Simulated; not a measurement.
# Ti4Cl4Sr4, PBE: a self-consistent calculation at fixed positions

Program: an electronic-structure code (development build), plane waves with its own PAW datasets. The cell is a known structure type with other elements put in, at an estimated volume. It was generated, and needn't be a real material.

## Input

Lengths are in Å, energies in eV and positions fractional. Keys for the starting density, mixing and convergence are left out.

```yaml
crystal:
  lattice:
    - [8.187216, 0.0, 0.0]
    - [0.0, 4.92434, 0.0]
    - [0.0, 0.0, 8.757718]
  atoms:
    - { symbol: Ti, position: [0.644, 0.25, 0.066] }
    - { symbol: Ti, position: [0.856, 0.75, 0.566] }
    - { symbol: Ti, position: [0.144, 0.25, 0.434] }
    - { symbol: Ti, position: [0.356, 0.75, 0.934] }
    - { symbol: Cl, position: [0.278, 0.25, 0.108] }
    - { symbol: Cl, position: [0.222, 0.75, 0.608] }
    - { symbol: Cl, position: [0.778, 0.25, 0.392] }
    - { symbol: Cl, position: [0.722, 0.75, 0.892] }
    - { symbol: Sr, position: [0.511, 0.25, 0.688] }
    - { symbol: Sr, position: [0.989, 0.75, 0.188] }
    - { symbol: Sr, position: [0.011, 0.25, 0.812] }
    - { symbol: Sr, position: [0.489, 0.75, 0.312] }
kpoints:
  mp_grid: { grid: [3, 4, 2], shift: [0.5, 0.5, 0.0] }
magnetization:
  spin_polarized: false
scf:
  occupations: { method: gaussian, width: 0.032 }
  lower_state_search: "off"
hamiltonian:
  pseudopotentials: { kind: paw }
  xc: pbe
basis:
  ecutwfc: 420
```

## Result

- Free energy: -28491.8421 eV per cell, -2374.3202 eV per atom (its zero depends on the PAW datasets)
- Energy extrapolated to zero smearing: -28491.8363 eV per cell
- Valence electrons: 116
- k-points at the start of the run: 8
- Spin: not polarised

Electrons near each atom are the smooth valence density's integral over a sphere (radii in Å: Ti 1.40, Cl 1.28, Sr 1.40). The spheres may overlap, only waves up to 11 Å⁻¹ are summed, and the values aren't ionic charges.

| Atom | Electrons |
|---|---|
| Ti 1 | 10.48 |
| Ti 2 | 10.48 |
| Ti 3 | 10.48 |
| Ti 4 | 10.48 |
| Cl 5 | 6.14 |
| Cl 6 | 6.14 |
| Cl 7 | 6.14 |
| Cl 8 | 6.14 |
| Sr 9 | 8.02 |
| Sr 10 | 8.02 |
| Sr 11 | 8.02 |
| Sr 12 | 8.02 |

Long-wave Fourier components of the smooth valence density, as its integral over the cell times exp(-iG·r), in electrons:

| h k l | d, Å | Re | Im |
|---|---|---|---|
| 1 0 1 | 5.981 | -14.7 | 0.00 |
| 1 0 -1 | 5.981 | -14.7 | 0.00 |
| 0 0 2 | 4.379 | 10.8 | 0.00 |
| 0 1 1 | 4.292 | -3.25 | 0.00 |
| 0 1 -1 | 4.292 | 3.25 | 0.00 |
| 2 0 0 | 4.094 | -1.58 | 0.00 |
| 1 0 2 | 3.861 | 3.49 | 0.00 |
| 1 0 -2 | 3.861 | -3.49 | 0.00 |
| 1 1 1 | 3.802 | 10.0 | 0.00 |
| 1 1 -1 | 3.802 | 10.0 | 0.00 |
| 1 -1 1 | 3.802 | -10.0 | 0.00 |
| 1 -1 -1 | 3.802 | -10.0 | 0.00 |
| 2 0 1 | 3.708 | -6.38 | 0.00 |
| 2 0 -1 | 3.708 | 6.38 | 0.00 |

This state isn't known to be the ground state.
